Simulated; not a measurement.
# LiCs2F6Ga, PBEsol: a self-consistent calculation at fixed positions

Program: an electronic-structure code (development build), plane waves with its own PAW datasets. The cell is disordered. It was generated, and needn't be a real material.

## Input

Lengths are in Å, energies in eV and positions fractional. Keys for the starting density, mixing and convergence are left out.

```yaml
crystal:
  lattice:
    - [5.331052, 0.187625, 0.801629]
    - [1.598235, 6.298622, 0.076418]
    - [0.561793, -0.599967, 5.354027]
  atoms:
    - { symbol: Li, position: [0.731262, 0.191993, 0.829438] }
    - { symbol: Cs, position: [0.796753, 0.541477, 0.23521] }
    - { symbol: Cs, position: [0.337074, 0.135525, 0.485561] }
    - { symbol: F, position: [0.555759, 0.491291, 0.732362] }
    - { symbol: F, position: [0.248283, 0.497, 0.844037] }
    - { symbol: F, position: [0.931452, 0.920461, 0.440341] }
    - { symbol: F, position: [0.879668, 0.486066, 0.711614] }
    - { symbol: F, position: [0.84099, 0.858612, 0.785409] }
    - { symbol: F, position: [0.230176, 0.839557, 0.845799] }
    - { symbol: Ga, position: [0.185286, 0.656168, 0.543457] }
kpoints:
  mp_grid: { grid: [4, 3, 4], shift: [0.0, 0.5, 0.5] }
magnetization:
  spin_polarized: false
scf:
  occupations: { method: fermi_dirac }
  lower_state_search: "off"
hamiltonian:
  pseudopotentials: { kind: paw }
  xc: pbesol
basis:
  ecutwfc: 420
```

## Result

- Free energy: -19917.5655 eV per cell, -1991.7566 eV per atom (its zero depends on the PAW datasets)
- Energy extrapolated to zero smearing: -19917.5062 eV per cell
- Valence electrons: 76
- k-points at the start of the run: 24
- Spin: not polarised

Electrons near each atom are the smooth valence density's integral over a sphere (radii in Å: Li 1.40, Cs 1.40, F 0.96, Ga 1.40). The spheres may overlap, only waves up to 11 Å⁻¹ are summed, and the values aren't ionic charges.

| Atom | Electrons |
|---|---|
| Li 1 | 2.61 |
| Cs 2 | 6.74 |
| Cs 3 | 6.73 |
| F 4 | 6.65 |
| F 5 | 6.69 |
| F 6 | 6.67 |
| F 7 | 6.66 |
| F 8 | 6.71 |
| F 9 | 6.66 |
| Ga 10 | 12.21 |

Long-wave Fourier components of the smooth valence density, as its integral over the cell times exp(-iG·r), in electrons:

| h k l | d, Å | Re | Im |
|---|---|---|---|
| 0 1 0 | 6.172 | -13.7 | 17.3 |
| 0 0 1 | 5.192 | -14.6 | 26.0 |
| 1 0 0 | 4.979 | 11.8 | -5.43 |
| 1 1 0 | 4.628 | 8.85 | 12.8 |
| 0 1 -1 | 4.301 | 5.40 | 5.06 |
| 1 0 1 | 4.225 | -0.99 | 5.62 |
| 1 1 1 | 3.736 | -8.07 | 1.02 |
| 0 1 1 | 3.711 | -7.42 | -12.9 |
| 1 -1 0 | 3.400 | -2.29 | -8.43 |
| 1 -1 1 | 3.281 | -0.63 | 0.73 |
| 1 1 -1 | 3.229 | 4.87 | -14.5 |
| 1 0 -1 | 3.181 | -9.08 | 3.24 |
| 0 2 0 | 3.086 | 13.6 | 2.86 |
| 1 2 0 | 3.078 | -9.31 | 13.6 |

This state isn't known to be the ground state.
